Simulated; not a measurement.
# Mn4Ge4Tm4, a composed functional: a self-consistent calculation at fixed positions

Program: an electronic-structure code (development build), plane waves with its own PAW datasets. The cell is strained, with displaced atoms. It was generated, and needn't be a real material.

## Input

Lengths are in Å, energies in eV and positions fractional. Keys for the starting density, mixing and convergence are left out.

```yaml
crystal:
  lattice:
    - [6.735689, 0.044497, -0.021908]
    - [0.025974, 3.947634, -0.002773]
    - [-0.025429, -0.005515, 7.917018]
  atoms:
    - { symbol: Mn, position: [0.175536, 0.228849, 0.050532] }
    - { symbol: Mn, position: [0.345585, 0.736052, 0.574372] }
    - { symbol: Mn, position: [0.693605, 0.2289, 0.460508] }
    - { symbol: Mn, position: [0.840568, 0.714902, 0.953792] }
    - { symbol: Ge, position: [0.294655, 0.244308, 0.361878] }
    - { symbol: Ge, position: [0.23443, 0.786888, 0.875496] }
    - { symbol: Ge, position: [0.768235, 0.296172, 0.172148] }
    - { symbol: Ge, position: [0.722793, 0.790353, 0.628655] }
    - { symbol: Tm, position: [0.021957, 0.247406, 0.632257] }
    - { symbol: Tm, position: [0.500423, 0.756788, 0.120531] }
    - { symbol: Tm, position: [0.516645, 0.285387, 0.805468] }
    - { symbol: Tm, position: [0.999093, 0.716674, 0.337209] }
kpoints:
  mp_grid: { grid: [3, 5, 3], shift: [0.0, 0.5, 0.5] }
magnetization:
  spin_polarized: false
scf:
  occupations: { method: fermi_dirac }
  lower_state_search: "off"
hamiltonian:
  pseudopotentials: { kind: paw }
  xc: { exchange: { slater: 0.72, rpbe: 0.28 }, correlation: lyp }
basis:
  ecutwfc: 420
```

## Result

- Free energy: -82941.9208 eV per cell, -6911.8267 eV per atom (its zero depends on the PAW datasets)
- Energy extrapolated to zero smearing: -82941.0757 eV per cell
- Valence electrons: 208
- k-points at the start of the run: 23
- Spin: not polarised

Electrons near each atom are the smooth valence density's integral over a sphere (radii in Å: Mn 1.40, Ge 1.40, Tm 1.40). The spheres may overlap, only waves up to 11 Å⁻¹ are summed, and the values aren't ionic charges.

| Atom | Electrons |
|---|---|
| Mn 1 | 14.51 |
| Mn 2 | 14.56 |
| Mn 3 | 14.84 |
| Mn 4 | 14.37 |
| Ge 5 | 13.14 |
| Ge 6 | 13.41 |
| Ge 7 | 13.33 |
| Ge 8 | 13.45 |
| Tm 9 | 21.14 |
| Tm 10 | 21.22 |
| Tm 11 | 21.11 |
| Tm 12 | 21.12 |

Long-wave Fourier components of the smooth valence density, as its integral over the cell times exp(-iG·r), in electrons:

| h k l | d, Å | Re | Im |
|---|---|---|---|
| 0 0 1 | 7.917 | -4.16 | 2.64 |
| 1 0 0 | 6.735 | -2.04 | 0.65 |
| 1 0 -1 | 5.146 | -19.1 | 4.76 |
| 1 0 1 | 5.114 | -13.2 | -12.6 |
| 0 0 2 | 3.958 | 6.29 | -11.1 |
| 0 1 0 | 3.947 | -4.62 | -0.28 |
| 0 1 -1 | 3.534 | -10.7 | 9.44 |
| 0 1 1 | 3.531 | 5.87 | 15.9 |
| 1 1 0 | 3.425 | -1.66 | -6.09 |
| 1 0 -2 | 3.422 | -7.49 | -9.28 |
| 1 0 2 | 3.403 | 16.5 | 4.71 |
| 1 -1 0 | 3.386 | -1.37 | -3.49 |
| 2 0 0 | 3.368 | 3.50 | -1.26 |
| 1 1 -1 | 3.149 | -6.13 | -19.1 |

This state isn't known to be the ground state.
